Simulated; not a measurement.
# MnS, r2SCAN: a self-consistent calculation at fixed positions

Program: an electronic-structure code (development build), plane waves with its own PAW datasets. The cell is a known structure type with other elements put in, then strained and with its atoms displaced. It was generated, and needn't be a real material.

## Input

Lengths are in Å, energies in eV and positions fractional. Keys for the starting density, mixing and convergence are left out.

```yaml
crystal:
  lattice:
    - [-0.001388, 2.532665, 2.535346]
    - [2.536468, -0.000709, 2.534668]
    - [2.535708, 2.531227, 5.0e-05]
  atoms:
    - { symbol: Mn, position: [0.016231, 0.968706, 0.998108] }
    - { symbol: S, position: [0.488937, 0.509545, 0.499467] }
kpoints:
  mp_grid: { grid: [6, 6, 6], shift: [0.0, 0.0, 0.0] }
magnetization:
  spin_polarized: true
scf:
  occupations: { method: fermi_dirac, width: 0.0656 }
hamiltonian:
  pseudopotentials: { kind: paw }
  xc: r2scan
basis:
  ecutwfc: 500
```

## Result

- Free energy: -4811.7580 eV per cell, -2405.8790 eV per atom (its zero depends on the PAW datasets)
- Energy extrapolated to zero smearing: -4811.7531 eV per cell
- Valence electrons: 21
- k-points at the start of the run: 112
- Spin: collinear
- Total spin moment of the cell: about 4.9 μB

Electrons near each atom are the smooth valence density's integral over a sphere (radii in Å: Mn 1.40, S 1.32). The spheres may overlap, only waves up to 11 Å⁻¹ are summed, and the values aren't ionic charges. The spin moments are the program's own, from other spheres that don't overlap.

| Atom | Electrons | Spin moment, μB |
|---|---|---|
| Mn 1 | 14.08 | 4.25 |
| S 2 | 5.58 | 0.18 |

Long-wave Fourier components of the smooth valence density, as its integral over the cell times exp(-iG·r), in electrons:

| h k l | d, Å | Re | Im |
|---|---|---|---|
| 1 0 0 | 2.928 | 7.55 | -1.23 |
| 0 1 0 | 2.927 | 7.41 | 2.17 |
| 1 1 1 | 2.926 | 7.54 | 1.06 |
| 0 0 1 | 2.926 | 7.60 | 0.11 |
| 0 1 1 | 2.537 | 10.9 | 1.82 |
| 1 1 0 | 2.535 | 11.1 | 0.90 |
| 1 0 1 | 2.532 | 11.1 | -0.70 |
| 1 0 -1 | 1.793 | 7.10 | -0.74 |
| 1 -1 0 | 1.793 | 6.83 | -1.93 |
| 1 2 1 | 1.793 | 6.83 | 1.99 |
| 2 1 1 | 1.792 | 7.13 | 0.06 |
| 1 1 2 | 1.791 | 7.08 | 0.80 |
| 0 1 -1 | 1.791 | 7.01 | 1.21 |
| 1 -1 -1 | 1.530 | 5.26 | -1.67 |

This state isn't known to be the ground state.
